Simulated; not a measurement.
# F6CrHg, PBE: a self-consistent calculation at fixed positions

Program: an electronic-structure code (development build), plane waves with its own PAW datasets. The cell is a crystal's, with a point defect. It was generated, and needn't be a real material.

## Input

Lengths are in Å, energies in eV and positions fractional. Keys for the starting density, mixing and convergence are left out.

```yaml
crystal:
  lattice:
    - [5.102292, -0.034135, 0.000516]
    - [-2.580708, 4.402294, 0.001464]
    - [0.020186, -2.921637, 4.710229]
  atoms:
    - { symbol: F, position: [0.239089, 0.857766, 0.780427] }
    - { symbol: F, position: [0.922824, 0.166951, 0.773472] }
    - { symbol: F, position: [0.605184, 0.562311, 0.794959] }
    - { symbol: F, position: [0.765334, 0.135665, 0.223263] }
    - { symbol: Cr, position: [0.096117, 0.831347, 0.210012] }
    - { symbol: F, position: [0.37778, 0.447117, 0.208007] }
    - { symbol: F, position: [0.987442, 0.978346, 0.993592] }
    - { symbol: Hg, position: [0.503929, 0.03141, 0.503588] }
kpoints:
  mp_grid: { grid: [4, 5, 4], shift: [0.0, 0.5, 0.0] }
magnetization:
  spin_polarized: false
scf:
  occupations: { method: fermi_dirac }
  lower_state_search: "off"
hamiltonian:
  pseudopotentials: { kind: paw }
  xc: pbe
basis:
  ecutwfc: 420
```

## Result

- Free energy: -22024.5738 eV per cell, -2753.0717 eV per atom (its zero depends on the PAW datasets)
- Energy extrapolated to zero smearing: -22024.3662 eV per cell
- Valence electrons: 76
- k-points at the start of the run: 42
- Spin: not polarised

Electrons near each atom are the smooth valence density's integral over a sphere (radii in Å: F 0.96, Cr 1.40, Hg 1.40). The spheres may overlap, only waves up to 11 Å⁻¹ are summed, and the values aren't ionic charges.

| Atom | Electrons |
|---|---|
| F 1 | 6.59 |
| F 2 | 6.60 |
| F 3 | 6.58 |
| F 4 | 6.61 |
| Cr 5 | 13.37 |
| F 6 | 6.56 |
| F 7 | 6.57 |
| Hg 8 | 18.81 |

Long-wave Fourier components of the smooth valence density, as its integral over the cell times exp(-iG·r), in electrons:

| h k l | d, Å | Re | Im |
|---|---|---|---|
| 0 0 1 | 4.711 | -0.39 | -4.09 |
| 1 -1 0 | 4.233 | -7.07 | -6.32 |
| 1 0 0 | 4.188 | -3.29 | -3.15 |
| 0 1 -1 | 4.187 | -9.80 | 7.25 |
| 1 -1 1 | 3.757 | 17.7 | 1.83 |
| 0 1 0 | 3.727 | 24.3 | 2.28 |
| 1 0 -1 | 3.725 | 25.0 | 2.43 |
| 1 -1 -1 | 2.764 | 20.6 | -0.54 |
| 1 0 1 | 2.752 | 13.3 | -3.63 |
| 0 1 -2 | 2.750 | 11.8 | -2.86 |
| 1 -2 1 | 2.551 | 1.16 | 5.64 |
| 2 -1 0 | 2.551 | -4.32 | -0.38 |
| 1 1 -1 | 2.522 | 0.41 | 2.26 |
| 1 -1 2 | 2.384 | -7.19 | 0.45 |

This state isn't known to be the ground state.
